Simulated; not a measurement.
# Be2O2, PBE: a self-consistent calculation at fixed positions

Program: an electronic-structure code (development build), plane waves with its own PAW datasets. The cell matches entry 9015191 of the Crystallography Open Database, at 0.973 times its volume per atom.

## Input

Lengths are in Å, energies in eV and positions fractional. Keys for the starting density, mixing and convergence are left out.

```yaml
crystal:
  lattice:
    - [2.673365, 0.0, 0.0]
    - [-1.336682, 2.315206, 0.0]
    - [0.0, 0.0, 4.337147]
  atoms:
    - { symbol: Be, position: [0.33333, 0.66667, 0.0] }
    - { symbol: Be, position: [0.66666, 0.33333, 0.5] }
    - { symbol: O, position: [0.33333, 0.66667, 0.3784] }
    - { symbol: O, position: [0.66666, 0.33333, 0.8784] }
kpoints:
  mp_grid: { grid: [8, 8, 4], shift: [0.0, 0.0, 0.5] }
magnetization:
  spin_polarized: false
scf:
  occupations: { method: fermi_dirac }
  lower_state_search: "off"
hamiltonian:
  pseudopotentials: { kind: paw }
  xc: pbe
basis:
  ecutwfc: 420
```

## Result

- Free energy: -1326.3720 eV per cell, -331.5930 eV per atom (its zero depends on the PAW datasets)
- Energy extrapolated to zero smearing: -1326.3720 eV per cell
- Valence electrons: 16
- k-points at the start of the run: 20
- Spin: not polarised

Electrons near each atom are the smooth valence density's integral over a sphere (radii in Å: Be 1.31, O 0.95). The spheres may overlap, only waves up to 11 Å⁻¹ are summed, and the values aren't ionic charges.

| Atom | Electrons |
|---|---|
| Be 1 | 4.64 |
| Be 2 | 4.64 |
| O 3 | 5.96 |
| O 4 | 5.96 |

Long-wave Fourier components of the smooth valence density, as its integral over the cell times exp(-iG·r), in electrons:

| h k l | d, Å | Re | Im |
|---|---|---|---|
| 1 -1 0 | 2.315 | -3.96 | 0.00 |
| 0 1 0 | 2.315 | -3.96 | 0.00 |
| 1 0 0 | 2.315 | -3.96 | 0.00 |
| 0 0 2 | 2.169 | 0.66 | 6.90 |
| 1 -1 1 | 2.042 | 3.83 | -3.76 |
| 1 -1 -1 | 2.042 | -3.83 | -3.76 |
| 0 1 1 | 2.042 | 3.83 | -3.76 |
| 0 1 -1 | 2.042 | -3.83 | -3.76 |
| 1 0 1 | 2.042 | -3.83 | 3.76 |
| 1 0 -1 | 2.042 | 3.83 | 3.76 |
| 0 1 2 | 1.583 | -0.09 | -2.04 |
| 0 1 -2 | 1.583 | -0.09 | 2.04 |
| 1 0 2 | 1.583 | -0.09 | -2.04 |
| 1 0 -2 | 1.583 | -0.09 | 2.04 |

This state isn't known to be the ground state.
